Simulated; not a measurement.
# BaMnO3, revPBE0: a self-consistent calculation at fixed positions

Program: an electronic-structure code (development build), plane waves with its own PAW datasets. The cell is a known structure type with other elements put in, at an estimated volume. It was generated, and needn't be a real material.

## Input

Lengths are in Å, energies in eV and positions fractional. Keys for the starting density, mixing and convergence are left out.

```yaml
crystal:
  lattice:
    - [4.04451983, 0.0, 0.0]
    - [0.01129418, 4.04449952, 0.0]
    - [0.01129418, 0.01126371, 4.04448936]
  atoms:
    - { symbol: Ba, position: [0.0, 0.0, 0.0] }
    - { symbol: Mn, position: [0.488, 0.488, 0.488], spin: 4.5 }
    - { symbol: O, position: [0.5116, 0.5116, 0.0195] }
    - { symbol: O, position: [0.0195, 0.5116, 0.5116] }
    - { symbol: O, position: [0.5116, 0.0195, 0.5116] }
kpoints:
  mp_grid: { grid: [3, 3, 3], shift: [0, 0, 0] }
magnetization:
  spin_polarized: true
scf:
  occupations: { method: fermi_dirac, width: 0.0117 }
hamiltonian:
  pseudopotentials: { kind: paw }
  xc: revpbe0
basis:
  ecutwfc: 420
```

## Result

The hybrid ran on the mesh above. Its free energy and density were then corrected to a 5×5×5 mesh, by adding the change that a revPBE run showed between the two meshes.

- Free energy: -11566.7436 eV per cell, -2313.3487 eV per atom (its zero depends on the PAW datasets)
- Valence electrons: 43
- k-points at the start of the run: 6
- Spin: collinear
- Total spin moment of the cell: about 3.0 μB

Electrons near each atom are the smooth valence density's integral over a sphere (radii in Å: Ba 1.40, Mn 1.40, O 0.95). The spheres may overlap, only waves up to 11 Å⁻¹ are summed, and the values aren't ionic charges. The spin moments are the program's own, from other spheres that don't overlap.

| Atom | Electrons | Spin moment, μB |
|---|---|---|
| Ba 1 | 7.41 | 0.00 |
| Mn 2 | 14.87 | 2.88 |
| O 3 | 5.67 | -0.09 |
| O 4 | 5.67 | -0.09 |
| O 5 | 5.67 | -0.09 |

Long-wave Fourier components of the smooth valence density, as the integral over the cell of the density times exp(-iG·r), in electrons:

| h k l | d, Å | Re | Im |
|---|---|---|---|
| 0 1 0 | 4.045 | -11.5 | -0.79 |
| 0 0 1 | 4.045 | -11.5 | -0.79 |
| 1 0 0 | 4.045 | -11.5 | -0.79 |
| 0 1 1 | 2.864 | 8.59 | 2.61 |
| 1 1 0 | 2.864 | 8.59 | 2.61 |
| 1 0 1 | 2.864 | 8.59 | 2.61 |
| 0 1 -1 | 2.856 | 8.52 | 0.00 |
| 1 0 -1 | 2.856 | 8.52 | 0.00 |
| 1 -1 0 | 2.856 | 8.52 | 0.00 |
| 1 1 1 | 2.342 | 4.12 | -4.93 |
| 1 1 -1 | 2.333 | 4.27 | -1.66 |
| 1 -1 1 | 2.333 | 4.27 | -1.66 |
| 1 -1 -1 | 2.333 | 4.27 | 1.66 |
| 0 2 0 | 2.022 | 17.4 | -0.52 |

This state isn't known to be the ground state. The atoms' spin moments are those before the correction to the finer mesh.
